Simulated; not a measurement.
# Ge2O8Ni4, PBE: a self-consistent calculation at fixed positions

Program: an electronic-structure code (development build), plane waves with its own PAW datasets. The cell is a known structure type with other elements put in, then strained and with its atoms displaced. It was generated, and needn't be a real material.

## Input

Lengths are in Å, energies in eV and positions fractional. Keys for the starting density, mixing and convergence are left out.

```yaml
crystal:
  lattice:
    - [-0.036548, 4.292976, 4.1873]
    - [4.008004, 0.014404, 4.136347]
    - [4.041914, 4.275934, -0.019506]
  atoms:
    - { symbol: Ge, position: [0.976297, 0.969053, 0.032535] }
    - { symbol: Ge, position: [0.236088, 0.23404, 0.268307] }
    - { symbol: O, position: [0.395379, 0.343673, 0.389031] }
    - { symbol: O, position: [0.379925, 0.890101, 0.883487] }
    - { symbol: O, position: [0.357271, 0.384411, 0.887344] }
    - { symbol: O, position: [0.902282, 0.343226, 0.891239] }
    - { symbol: O, position: [0.887573, 0.391056, 0.35333] }
    - { symbol: O, position: [0.87129, 0.903083, 0.867567] }
    - { symbol: O, position: [0.39863, 0.854171, 0.374152] }
    - { symbol: O, position: [0.841989, 0.913997, 0.376707] }
    - { symbol: Ni, position: [0.632327, 0.618312, 0.631364] }
    - { symbol: Ni, position: [0.138912, 0.627512, 0.594248] }
    - { symbol: Ni, position: [0.649653, 0.606039, 0.119773] }
    - { symbol: Ni, position: [0.59697, 0.170853, 0.607088] }
kpoints:
  mp_grid: { grid: [4, 4, 4], shift: [0.0, 0.0, 0.5] }
magnetization:
  spin_polarized: false
scf:
  occupations: { method: fermi_dirac }
  lower_state_search: "off"
hamiltonian:
  pseudopotentials: { kind: paw }
  xc: pbe
basis:
  ecutwfc: 420
```

## Result

- Free energy: -36479.0375 eV per cell, -2605.6455 eV per atom (its zero depends on the PAW datasets)
- Energy extrapolated to zero smearing: -36478.7405 eV per cell
- Valence electrons: 148
- k-points at the start of the run: 32
- Spin: not polarised

Electrons near each atom are the smooth valence density's integral over a sphere (radii in Å: Ge 1.40, O 0.95, Ni 1.38). The spheres may overlap, only waves up to 11 Å⁻¹ are summed, and the values aren't ionic charges.

| Atom | Electrons |
|---|---|
| Ge 1 | 15.05 |
| Ge 2 | 14.40 |
| O 3 | 5.72 |
| O 4 | 5.58 |
| O 5 | 5.66 |
| O 6 | 5.69 |
| O 7 | 5.78 |
| O 8 | 5.78 |
| O 9 | 5.69 |
| O 10 | 5.80 |
| Ni 11 | 17.52 |
| Ni 12 | 17.54 |
| Ni 13 | 17.70 |
| Ni 14 | 18.08 |

Long-wave Fourier components of the smooth valence density, as its integral over the cell times exp(-iG·r), in electrons:

| h k l | d, Å | Re | Im |
|---|---|---|---|
| 1 0 0 | 4.845 | -11.0 | 12.2 |
| 0 0 1 | 4.820 | -13.7 | 4.89 |
| 1 1 1 | 4.787 | -10.8 | -11.1 |
| 0 1 0 | 4.766 | -12.7 | 6.27 |
| 1 0 1 | 4.277 | 7.26 | -0.04 |
| 1 1 0 | 4.171 | 1.08 | 1.51 |
| 0 1 1 | 4.043 | 2.96 | -0.03 |
| 2 1 1 | 2.997 | 17.9 | 7.46 |
| 0 1 -1 | 2.975 | 18.6 | 6.18 |
| 1 -1 0 | 2.939 | 19.3 | -5.79 |
| 1 1 2 | 2.937 | 17.9 | 5.05 |
| 1 0 -1 | 2.928 | 18.8 | 9.91 |
| 1 2 1 | 2.878 | 18.2 | 6.94 |
| 2 0 1 | 2.569 | 19.8 | 32.1 |

This state isn't known to be the ground state.
